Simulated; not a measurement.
# NiFeLi2S4, r2SCAN +U: a self-consistent calculation at fixed positions

Program: an electronic-structure code (development build), plane waves with its own PAW datasets. The cell is a known structure type with other elements put in, at an estimated volume. It was generated, and needn't be a real material.

## Input

Lengths are in Å, energies in eV and positions fractional. Keys for the starting density, mixing and convergence are left out.

```yaml
crystal:
  lattice:
    - [4.17180989, 4.23428296, 0.0]
    - [4.17180989, -4.23428296, 0.0]
    - [4.1781916, 0.0, -4.2030644]
  atoms:
    - { symbol: Ni, position: [0.0054, 0.9946, 0.5], spin: 2.0 }
    - { symbol: Fe, position: [0.25505, 0.74495, 0.0], spin: -4.0 }
    - { symbol: Li, position: [0.7966, 0.2034, 0.0], spin: 0.0 }
    - { symbol: Li, position: [0.5373, 0.4627, 0.5], spin: 0.0 }
    - { symbol: S, position: [0.6156, 0.8502, 0.9741], spin: 0.0 }
    - { symbol: S, position: [0.1498, 0.3844, 0.0259], spin: 0.0 }
    - { symbol: S, position: [0.3335, 0.0803, 0.5618], spin: 0.0 }
    - { symbol: S, position: [0.9197, 0.6665, 0.4382], spin: 0.0 }
kpoints:
  mp_grid: { grid: [4, 4, 4], shift: [0.5, 0.5, 0.0] }
magnetization:
  spin_polarized: true
scf:
  occupations: { method: gaussian, width: 0.1261 }
hamiltonian:
  pseudopotentials: { kind: paw }
  xc: r2scan
  hubbard:
    projectors: all-electron-ortho-atomic
    sites:
      - { species: Fe, l: d, u_eff: 2.5 }
      - { species: Ni, l: d, u_eff: 5.29 }
basis:
  ecutwfc: 500
```

## Result

- Free energy: -14367.4674 eV per cell, -1795.9334 eV per atom (its zero depends on the PAW datasets)
- Energy extrapolated to zero smearing: -14367.4610 eV per cell
- Valence electrons: 64
- k-points at the start of the run: 22
- Spin: collinear
- Total spin moment of the cell: about -2.0 μB

Electrons near each atom are the smooth valence density's integral over a sphere (radii in Å: Ni 1.38, Fe 1.40, Li 1.40, S 1.32). The spheres may overlap, only waves up to 11 Å⁻¹ are summed, and the values aren't ionic charges. The spin moments are the program's own, from other spheres that don't overlap.

| Atom | Electrons | Spin moment, μB |
|---|---|---|
| Ni 1 | 17.58 | 1.59 |
| Fe 2 | 16.10 | -3.26 |
| Li 3 | 2.57 | -0.02 |
| Li 4 | 2.84 | 0.00 |
| S 5 | 5.49 | -0.01 |
| S 6 | 5.49 | -0.01 |
| S 7 | 5.49 | 0.01 |
| S 8 | 5.49 | 0.01 |

Long-wave Fourier components of the smooth valence density, as its integral over the cell times exp(-iG·r), in electrons:

| h k l | d, Å | Re | Im |
|---|---|---|---|
| 1 0 1 | 4.856 | -14.3 | -13.8 |
| 0 1 1 | 4.856 | -14.3 | 13.8 |
| 0 1 0 | 4.851 | 14.7 | 13.8 |
| 1 0 0 | 4.851 | 14.7 | -13.8 |
| 1 -1 0 | 4.234 | 2.89 | -0.05 |
| 0 0 1 | 4.203 | -1.68 | 0.00 |
| 1 1 1 | 4.172 | -1.75 | 0.00 |
| 1 -1 1 | 2.983 | -27.1 | 13.5 |
| 1 -1 -1 | 2.983 | -27.1 | 13.5 |
| 2 0 1 | 2.972 | -28.2 | -6.53 |
| 0 2 1 | 2.972 | -28.2 | 6.53 |
| 1 1 2 | 2.963 | 18.7 | 0.00 |
| 1 1 0 | 2.959 | 18.6 | 0.00 |
| 1 -2 -1 | 2.549 | -11.0 | 8.07 |

This state isn't known to be the ground state.
